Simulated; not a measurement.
# Sc2Mn4, a composed functional: a self-consistent calculation at fixed positions

Program: an electronic-structure code (development build), plane waves with its own PAW datasets. The cell is a known structure type with other elements put in, at an estimated volume. It was generated, and needn't be a real material.

## Input

Lengths are in Å, energies in eV and positions fractional. Keys for the starting density, mixing and convergence are left out.

```yaml
crystal:
  lattice:
    - [0.0, 3.622352, 3.622352]
    - [3.622352, 0.0, 3.622352]
    - [3.622352, 3.622352, 0.0]
  atoms:
    - { symbol: Sc, position: [0.0, 0.0, 0.0] }
    - { symbol: Sc, position: [0.25, 0.25, 0.25] }
    - { symbol: Mn, position: [0.625, 0.625, 0.625] }
    - { symbol: Mn, position: [0.125, 0.625, 0.625] }
    - { symbol: Mn, position: [0.625, 0.625, 0.125] }
    - { symbol: Mn, position: [0.625, 0.125, 0.625] }
kpoints:
  mp_grid: { grid: [4, 4, 4], shift: [0.0, 0.0, 0.0] }
magnetization:
  spin_polarized: false
scf:
  occupations: { method: fermi_dirac }
  lower_state_search: "off"
hamiltonian:
  pseudopotentials: { kind: paw }
  xc:
    exchange: { pbe: { weight: 1.0, kappa: 0.805, mu: 0.2127 } }
    correlation: { pbe: { weight: 1.0, beta: 0.0586 } }
basis:
  ecutwfc: 420
```

## Result

- Free energy: -19862.7708 eV per cell, -3310.4618 eV per atom (its zero depends on the PAW datasets)
- Energy extrapolated to zero smearing: -19862.6169 eV per cell
- Valence electrons: 82
- k-points at the start of the run: 8
- Spin: not polarised

Electrons near each atom are the smooth valence density's integral over a sphere (radii in Å: Sc 1.40, Mn 1.40). The spheres may overlap, only waves up to 11 Å⁻¹ are summed, and the values aren't ionic charges.

| Atom | Electrons |
|---|---|
| Sc 1 | 9.57 |
| Sc 2 | 9.57 |
| Mn 3 | 14.62 |
| Mn 4 | 14.62 |
| Mn 5 | 14.62 |
| Mn 6 | 14.62 |

Long-wave Fourier components of the smooth valence density, as the integral over the cell of the density times exp(-iG·r), in electrons:

| h k l | d, Å | Re | Im |
|---|---|---|---|
| 0 0 1 | 4.183 | -9.35 | 9.35 |
| 0 1 0 | 4.183 | -9.35 | 9.35 |
| 1 0 0 | 4.183 | -9.35 | 9.35 |
| 1 1 1 | 4.183 | -9.35 | -9.35 |
| 0 1 -1 | 2.561 | 10.8 | 0.00 |
| 1 0 -1 | 2.561 | 10.8 | 0.00 |
| 1 1 2 | 2.561 | 10.8 | 0.00 |
| 1 2 1 | 2.561 | 10.8 | 0.00 |
| 1 -1 0 | 2.561 | 10.8 | 0.00 |
| 2 1 1 | 2.561 | 10.8 | 0.00 |
| 0 1 2 | 2.184 | 16.0 | 16.0 |
| 0 2 1 | 2.184 | 16.0 | 16.0 |
| 1 0 2 | 2.184 | 16.0 | 16.0 |
| 1 1 -1 | 2.184 | 16.0 | -16.0 |

This state isn't known to be the ground state. Spin polarisation was switched off, and a magnetic state may lie much lower.
